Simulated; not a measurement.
# Ge4Dy4Ni4, PBE: a self-consistent calculation at fixed positions

Program: an electronic-structure code (development build), plane waves with its own PAW datasets. The cell is a known structure type with other elements put in, at an estimated volume. It was generated, and needn't be a real material.

## Input

Lengths are in Å, energies in eV and positions fractional. Keys for the starting density, mixing and convergence are left out.

```yaml
crystal:
  lattice:
    - [3.58324316, 0.0, 7.97007471]
    - [0.0, 3.58324316, 0.0]
    - [3.58324316, 0.0, -7.97007471]
  atoms:
    - { symbol: Ge, position: [0.0, 0.0, 0.0], spin: 0.0 }
    - { symbol: Ge, position: [0.5, 0.0, 0.5], spin: 0.0 }
    - { symbol: Ge, position: [0.25, 0.5, 0.25], spin: 0.0 }
    - { symbol: Ge, position: [0.75, 0.5, 0.75], spin: 0.0 }
    - { symbol: Dy, position: [0.314, 0.5, 0.686], spin: 5.0 }
    - { symbol: Dy, position: [0.814, 0.5, 0.186], spin: -5.0 }
    - { symbol: Dy, position: [0.436, 0.0, 0.064], spin: 5.0 }
    - { symbol: Dy, position: [0.936, 0.0, 0.564], spin: -5.0 }
    - { symbol: Ni, position: [0.1245, 0.5, 0.8755], spin: 2.0 }
    - { symbol: Ni, position: [0.6245, 0.5, 0.3755], spin: -2.0 }
    - { symbol: Ni, position: [0.1255, 0.0, 0.3745], spin: 2.0 }
    - { symbol: Ni, position: [0.6255, 0.0, 0.8745], spin: -2.0 }
kpoints:
  mp_grid: { grid: [3, 5, 3], shift: [0.0, 0.5, 0.0] }
magnetization:
  spin_polarized: true
scf:
  occupations: { method: fermi_dirac }
hamiltonian:
  pseudopotentials: { kind: paw }
  xc: pbe
basis:
  ecutwfc: 420
```

## Result

- Free energy: -82962.1991 eV per cell, -6913.5166 eV per atom (its zero depends on the PAW datasets)
- Energy extrapolated to zero smearing: -82961.8345 eV per cell
- Valence electrons: 208
- k-points at the start of the run: 15
- Spin: collinear

Electrons near each atom are the smooth valence density's integral over a sphere (radii in Å: Ge 1.40, Dy 1.40, Ni 1.38). The spheres may overlap, only waves up to 11 Å⁻¹ are summed, and the values aren't ionic charges. The spin moments are the program's own, from other spheres that don't overlap.

| Atom | Electrons | Spin moment, μB |
|---|---|---|
| Ge 1 | 13.22 | 0.00 |
| Ge 2 | 13.22 | 0.00 |
| Ge 3 | 13.22 | 0.00 |
| Ge 4 | 13.22 | 0.00 |
| Dy 5 | 18.01 | 4.73 |
| Dy 6 | 18.01 | -4.73 |
| Dy 7 | 18.01 | 4.73 |
| Dy 8 | 18.01 | -4.73 |
| Ni 9 | 17.80 | -0.01 |
| Ni 10 | 17.80 | 0.01 |
| Ni 11 | 17.80 | 0.01 |
| Ni 12 | 17.80 | -0.01 |

Long-wave Fourier components of the smooth valence density, as its integral over the cell times exp(-iG·r), in electrons:

| h k l | d, Å | Re | Im |
|---|---|---|---|
| 1 0 -1 | 7.970 | 1.71 | 0.00 |
| 2 0 -2 | 3.985 | -19.0 | 0.00 |
| 1 0 1 | 3.583 | 0.00 | 0.02 |
| 2 0 0 | 3.268 | 0.00 | -18.5 |
| 0 0 2 | 3.268 | 0.00 | 18.4 |
| 1 1 -1 | 3.268 | 0.00 | 18.4 |
| 1 -1 -1 | 3.268 | 0.00 | 18.4 |
| 3 0 -1 | 2.664 | 0.00 | -46.2 |
| 1 0 -3 | 2.664 | 0.00 | -46.2 |
| 2 1 -2 | 2.664 | 0.00 | 46.2 |
| 2 -1 -2 | 2.664 | 0.00 | 46.2 |
| 3 0 -3 | 2.657 | 69.7 | 0.00 |
| 1 1 1 | 2.534 | -58.8 | 0.00 |
| 1 -1 1 | 2.534 | -58.8 | 0.00 |

This state isn't known to be the ground state. An open f shell has many self-consistent states, and a run often ends in a higher one.
